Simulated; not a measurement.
# Pt4Pr2, PBE: a self-consistent calculation at fixed positions

Program: an electronic-structure code (development build), plane waves with its own PAW datasets. The cell is disordered. It was generated, and needn't be a real material.

## Input

Lengths are in Å, energies in eV and positions fractional. Keys for the starting density, mixing and convergence are left out.

```yaml
crystal:
  lattice:
    - [6.050623, -0.683865, 0.72377]
    - [0.315938, 5.752957, 0.171723]
    - [-0.024788, 0.631097, 3.748759]
  atoms:
    - { symbol: Pt, position: [0.297427, 0.600064, 0.596849] }
    - { symbol: Pt, position: [0.531578, 0.041807, 0.368947] }
    - { symbol: Pt, position: [0.249211, 0.328919, 0.191185] }
    - { symbol: Pt, position: [0.9189, 0.419017, 0.568093] }
    - { symbol: Pr, position: [0.647221, 0.644381, 0.037777] }
    - { symbol: Pr, position: [0.100398, 0.976746, 0.83329] }
kpoints:
  mp_grid: { grid: [3, 3, 5], shift: [0.5, 0.5, 0.0] }
magnetization:
  spin_polarized: false
scf:
  occupations: { method: fermi_dirac }
  lower_state_search: "off"
hamiltonian:
  pseudopotentials: { kind: paw }
  xc: pbe
basis:
  ecutwfc: 420
```

## Result

- Free energy: -63962.3230 eV per cell, -10660.3872 eV per atom (its zero depends on the PAW datasets)
- Energy extrapolated to zero smearing: -63961.9429 eV per cell
- Valence electrons: 98
- k-points at the start of the run: 23
- Spin: not polarised

Electrons near each atom are the smooth valence density's integral over a sphere (radii in Å: Pt 1.40, Pr 1.40). The spheres may overlap, only waves up to 11 Å⁻¹ are summed, and the values aren't ionic charges.

| Atom | Electrons |
|---|---|
| Pt 1 | 17.38 |
| Pt 2 | 16.91 |
| Pt 3 | 17.45 |
| Pt 4 | 17.09 |
| Pr 5 | 10.59 |
| Pr 6 | 10.55 |

Long-wave Fourier components of the smooth valence density, as its integral over the cell times exp(-iG·r), in electrons:

| h k l | d, Å | Re | Im |
|---|---|---|---|
| 1 0 0 | 6.090 | -4.26 | -17.9 |
| 0 1 0 | 5.639 | -14.7 | -6.86 |
| 1 -1 0 | 4.297 | -6.08 | 13.0 |
| 1 1 0 | 3.994 | -15.3 | -2.38 |
| 0 0 1 | 3.709 | -15.7 | -4.09 |
| 0 1 1 | 3.431 | -6.56 | -3.29 |
| 1 0 1 | 3.325 | -0.57 | 17.3 |
| 1 1 1 | 3.058 | 11.9 | 18.7 |
| 2 0 0 | 3.045 | -4.00 | 0.31 |
| 1 0 -1 | 3.030 | 1.10 | -13.7 |
| 1 -1 -1 | 2.925 | 28.3 | -2.62 |
| 0 1 -1 | 2.847 | 17.4 | 8.41 |
| 0 2 0 | 2.819 | 15.3 | -1.18 |
| 2 -1 0 | 2.765 | 13.8 | -15.6 |

This state isn't known to be the ground state.
